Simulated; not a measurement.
# Sn2Ni2Co2, PBEsol: a self-consistent calculation at fixed positions

Program: an electronic-structure code (development build), plane waves with its own PAW datasets. The cell is strained, with displaced atoms. It was generated, and needn't be a real material.

## Input

Lengths are in Å, energies in eV and positions fractional. Keys for the starting density, mixing and convergence are left out.

```yaml
crystal:
  lattice:
    - [2.03901, 3.512454, -0.005143]
    - [-2.019072, 3.500943, -0.015414]
    - [0.012983, -0.015003, 5.108573]
  atoms:
    - { symbol: Sn, position: [0.348909, 0.316107, 0.250003] }
    - { symbol: Sn, position: [0.660828, 0.695667, 0.760038] }
    - { symbol: Ni, position: [0.327919, 0.347965, 0.723319] }
    - { symbol: Ni, position: [0.635477, 0.68173, 0.232557] }
    - { symbol: Co, position: [0.002663, 0.019516, 0.004254] }
    - { symbol: Co, position: [0.020875, 0.020939, 0.490727] }
kpoints:
  mp_grid: { grid: [5, 5, 4], shift: [0.0, 0.5, 0.5] }
magnetization:
  spin_polarized: false
scf:
  occupations: { method: gaussian, width: 0.1427 }
  lower_state_search: "off"
hamiltonian:
  pseudopotentials: { kind: paw }
  xc: pbesol
basis:
  ecutwfc: 420
```

## Result

- Free energy: -33694.8380 eV per cell, -5615.8063 eV per atom (its zero depends on the PAW datasets)
- Energy extrapolated to zero smearing: -33694.8123 eV per cell
- Valence electrons: 98
- k-points at the start of the run: 50
- Spin: not polarised

Electrons near each atom are the smooth valence density's integral over a sphere (radii in Å: Sn 1.40, Ni 1.38, Co 1.39). The spheres may overlap, only waves up to 11 Å⁻¹ are summed, and the values aren't ionic charges.

| Atom | Electrons |
|---|---|
| Sn 1 | 12.95 |
| Sn 2 | 12.88 |
| Ni 3 | 18.34 |
| Ni 4 | 18.43 |
| Co 5 | 17.03 |
| Co 6 | 17.01 |

Long-wave Fourier components of the smooth valence density, as its integral over the cell times exp(-iG·r), in electrons:

| h k l | d, Å | Re | Im |
|---|---|---|---|
| 0 0 1 | 5.109 | -0.20 | -1.45 |
| 1 0 0 | 3.521 | 0.28 | -3.62 |
| 1 1 0 | 3.507 | 3.63 | -5.01 |
| 0 1 0 | 3.504 | 5.67 | -1.84 |
| 1 0 1 | 2.901 | 8.43 | 6.91 |
| 0 1 -1 | 2.899 | -7.59 | 6.38 |
| 1 1 -1 | 2.899 | 11.7 | 0.15 |
| 1 0 -1 | 2.897 | -8.55 | 3.00 |
| 1 1 1 | 2.883 | -10.8 | -4.63 |
| 0 1 1 | 2.880 | 8.70 | 1.16 |
| 0 0 2 | 2.554 | -15.1 | -5.26 |
| 0 1 -2 | 2.071 | 35.0 | -7.26 |
| 1 1 -2 | 2.070 | 32.4 | -6.58 |
| 1 0 2 | 2.069 | 35.5 | 2.94 |

This state isn't known to be the ground state.
